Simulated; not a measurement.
# Tl3As4, revPBE: a self-consistent calculation at fixed positions

Program: an electronic-structure code (development build), plane waves with its own PAW datasets. The cell is a crystal's, with a point defect. It was generated, and needn't be a real material.

## Input

Lengths are in Å, energies in eV and positions fractional. Keys for the starting density, mixing and convergence are left out.

```yaml
crystal:
  lattice:
    - [2.022748, 3.592065, -0.092233]
    - [-2.192312, 3.689963, -0.108137]
    - [0.053794, -0.391299, 13.917865]
  atoms:
    - { symbol: Tl, position: [0.289889, 0.342434, 0.133358] }
    - { symbol: Tl, position: [0.659295, 0.695587, 0.61943] }
    - { symbol: Tl, position: [0.330969, 0.322301, 0.391007] }
    - { symbol: As, position: [0.982603, 0.042714, 0.003403] }
    - { symbol: As, position: [0.007941, 0.000992, 0.505585] }
    - { symbol: As, position: [0.677572, 0.624256, 0.250333] }
    - { symbol: As, position: [0.330241, 0.338731, 0.750978] }
kpoints:
  mp_grid: { grid: [5, 5, 2], shift: [0.0, 0.5, 0.0] }
magnetization:
  spin_polarized: false
scf:
  occupations: { method: gaussian, width: 0.0321 }
  lower_state_search: "off"
hamiltonian:
  pseudopotentials: { kind: paw }
  xc: revpbe
basis:
  ecutwfc: 420
```

## Result

- Free energy: -53801.5063 eV per cell, -7685.9295 eV per atom (its zero depends on the PAW datasets)
- Energy extrapolated to zero smearing: -53801.5047 eV per cell
- Valence electrons: 99
- k-points at the start of the run: 26
- Spin: not polarised

Electrons near each atom are the smooth valence density's integral over a sphere (radii in Å: Tl 1.40, As 1.40). The spheres may overlap, only waves up to 11 Å⁻¹ are summed, and the values aren't ionic charges.

| Atom | Electrons |
|---|---|
| Tl 1 | 11.26 |
| Tl 2 | 11.24 |
| Tl 3 | 11.24 |
| As 4 | 13.58 |
| As 5 | 13.91 |
| As 6 | 13.81 |
| As 7 | 13.56 |

Long-wave Fourier components of the smooth valence density, as its integral over the cell times exp(-iG·r), in electrons:

| h k l | d, Å | Re | Im |
|---|---|---|---|
| 0 0 1 | 13.902 | -10.4 | -8.49 |
| 0 0 2 | 6.951 | 1.81 | -12.8 |
| 0 0 3 | 4.634 | 2.59 | -6.17 |
| 0 1 0 | 3.719 | -2.90 | -11.3 |
| 1 1 0 | 3.634 | -2.11 | 3.01 |
| 0 1 -1 | 3.623 | -0.90 | -13.4 |
| 1 0 0 | 3.573 | 1.54 | -7.15 |
| 1 1 -1 | 3.564 | 10.4 | 0.55 |
| 0 1 1 | 3.563 | 3.52 | -1.51 |
| 1 0 -1 | 3.479 | -0.09 | -3.69 |
| 0 0 4 | 3.475 | 20.5 | 0.84 |
| 1 1 1 | 3.469 | -3.86 | 4.27 |
| 1 0 1 | 3.442 | 9.38 | -2.27 |
| 0 1 -2 | 3.326 | 26.1 | -3.70 |

This state isn't known to be the ground state.
